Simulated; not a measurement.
# K2Rh2As2, PBE0: a self-consistent calculation at fixed positions

Program: an electronic-structure code (development build), plane waves with its own PAW datasets. The cell is a known structure type with other elements put in, at an estimated volume. It was generated, and needn't be a real material.

## Input

Lengths are in Å, energies in eV and positions fractional. Keys for the starting density, mixing and convergence are left out.

```yaml
crystal:
  lattice:
    - [3.040951, 3.786717, 0.0]
    - [3.040951, -3.786717, 0.0]
    - [0.0, 0.0, -6.290291]
  atoms:
    - { symbol: K, position: [0.373, 0.627, 0.75] }
    - { symbol: K, position: [0.627, 0.373, 0.25] }
    - { symbol: Rh, position: [0.0, 0.0, 0.0] }
    - { symbol: Rh, position: [0.0, 0.0, 0.5] }
    - { symbol: As, position: [0.792, 0.208, 0.75] }
    - { symbol: As, position: [0.208, 0.792, 0.25] }
kpoints:
  mp_grid: { grid: [2, 2, 2], shift: [0, 0, 0] }
magnetization:
  spin_polarized: false
scf:
  occupations: { method: fermi_dirac, width: 0.1335 }
hamiltonian:
  pseudopotentials: { kind: paw }
  xc: pbe0
basis:
  ecutwfc: 420
```

## Result

The hybrid ran on the mesh above. Its free energy and density were then corrected to a 4×4×3 mesh, by adding the change that a PBE run showed between the two meshes.

- Free energy: -25599.4381 eV per cell, -4266.5730 eV per atom (its zero depends on the PAW datasets)
- Valence electrons: 82
- k-points at the start of the run: 6
- Spin: not polarised

Electrons near each atom are the smooth valence density's integral over a sphere (radii in Å: K 1.40, Rh 1.40, As 1.40). The spheres may overlap, only waves up to 11 Å⁻¹ are summed, and the values aren't ionic charges.

| Atom | Electrons |
|---|---|
| K 1 | 7.91 |
| K 2 | 7.91 |
| Rh 3 | 16.43 |
| Rh 4 | 16.43 |
| As 5 | 14.41 |
| As 6 | 14.41 |

Long-wave Fourier components of the smooth valence density, as its integral over the cell times exp(-iG·r), in electrons:

| h k l | d, Å | Re | Im |
|---|---|---|---|
| 0 1 0 | 4.742 | 25.1 | 0.00 |
| 1 0 0 | 4.742 | 25.1 | 0.00 |
| 1 -1 0 | 3.787 | 5.18 | 0.00 |
| 0 1 1 | 3.787 | 13.4 | 0.00 |
| 0 1 -1 | 3.787 | -13.4 | 0.00 |
| 1 0 1 | 3.787 | -13.4 | 0.00 |
| 1 0 -1 | 3.787 | 13.4 | 0.00 |
| 1 -1 1 | 3.244 | -21.3 | 0.00 |
| 1 -1 -1 | 3.244 | 21.3 | 0.00 |
| 0 0 2 | 3.145 | -8.80 | 0.00 |
| 1 1 0 | 3.041 | 52.0 | 0.00 |
| 0 1 2 | 2.621 | 20.3 | 0.00 |
| 0 1 -2 | 2.621 | 20.3 | 0.00 |
| 1 0 2 | 2.621 | 20.3 | 0.00 |

This state isn't known to be the ground state.
